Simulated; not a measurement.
# Mn2Br6Rb2, a composed functional: a self-consistent calculation at fixed positions

Program: an electronic-structure code (development build), plane waves with its own PAW datasets. The cell is strained, with displaced atoms. It was generated, and needn't be a real material.

## Input

Lengths are in Å, energies in eV and positions fractional. Keys for the starting density, mixing and convergence are left out.

```yaml
crystal:
  lattice:
    - [3.765785, 6.495218, 0.07399]
    - [-3.661152, 6.434808, 0.008427]
    - [0.05507, 0.039968, 6.235083]
  atoms:
    - { symbol: Mn, position: [0.997803, 0.008275, 0.983397] }
    - { symbol: Mn, position: [0.009051, 0.987927, 0.503178] }
    - { symbol: Br, position: [0.147923, 0.179457, 0.226582] }
    - { symbol: Br, position: [0.836076, 0.334864, 0.757198] }
    - { symbol: Br, position: [0.652055, 0.161332, 0.237271] }
    - { symbol: Br, position: [0.845783, 0.828132, 0.750087] }
    - { symbol: Br, position: [0.160435, 0.679804, 0.230701] }
    - { symbol: Br, position: [0.327589, 0.836856, 0.746288] }
    - { symbol: Rb, position: [0.327996, 0.34289, 0.748028] }
    - { symbol: Rb, position: [0.685135, 0.656833, 0.255021] }
kpoints:
  mp_grid: { grid: [2, 2, 2], shift: [0, 0, 0] }
magnetization:
  spin_polarized: false
scf:
  occupations: { method: gaussian, width: 0.0252 }
hamiltonian:
  pseudopotentials: { kind: paw }
  xc: { preset: r2scan0, exx: 0.214 }
basis:
  ecutwfc: 500
```

## Result

The hybrid ran on the mesh above. Its free energy and density were then corrected to a 3×3×3 mesh, by adding the change that an r2SCAN run showed between the two meshes.

- Free energy: -31123.2979 eV per cell, -3112.3298 eV per atom (its zero depends on the PAW datasets)
- Valence electrons: 90
- k-points at the start of the run: 8
- Spin: not polarised

Electrons near each atom are the smooth valence density's integral over a sphere (radii in Å: Mn 1.40, Br 1.40, Rb 1.40). The spheres may overlap, only waves up to 11 Å⁻¹ are summed, and the values aren't ionic charges.

| Atom | Electrons |
|---|---|
| Mn 1 | 14.11 |
| Mn 2 | 14.00 |
| Br 3 | 6.13 |
| Br 4 | 6.13 |
| Br 5 | 6.10 |
| Br 6 | 6.14 |
| Br 7 | 6.14 |
| Br 8 | 6.14 |
| Rb 9 | 7.43 |
| Rb 10 | 7.43 |

Long-wave Fourier components of the smooth valence density, as its integral over the cell times exp(-iG·r), in electrons:

| h k l | d, Å | Re | Im |
|---|---|---|---|
| 1 0 0 | 6.484 | 27.7 | -0.50 |
| 1 1 0 | 6.464 | 25.5 | 0.25 |
| 0 1 0 | 6.395 | 25.0 | 0.43 |
| 0 0 1 | 6.234 | 1.75 | 1.77 |
| 1 0 1 | 4.543 | 3.93 | 1.77 |
| 1 1 1 | 4.516 | -1.83 | 1.85 |
| 0 1 -1 | 4.484 | -1.74 | -3.76 |
| 1 1 -1 | 4.459 | 2.29 | -2.81 |
| 1 0 -1 | 4.446 | -2.46 | -1.14 |
| 0 1 1 | 4.444 | 2.09 | -1.05 |
| 2 1 0 | 3.753 | 25.5 | -3.00 |
| 1 -1 0 | 3.713 | 25.0 | -1.83 |
| 1 2 0 | 3.701 | 25.2 | 1.11 |
| 2 1 1 | 3.244 | -2.49 | 1.40 |

This state isn't known to be the ground state.
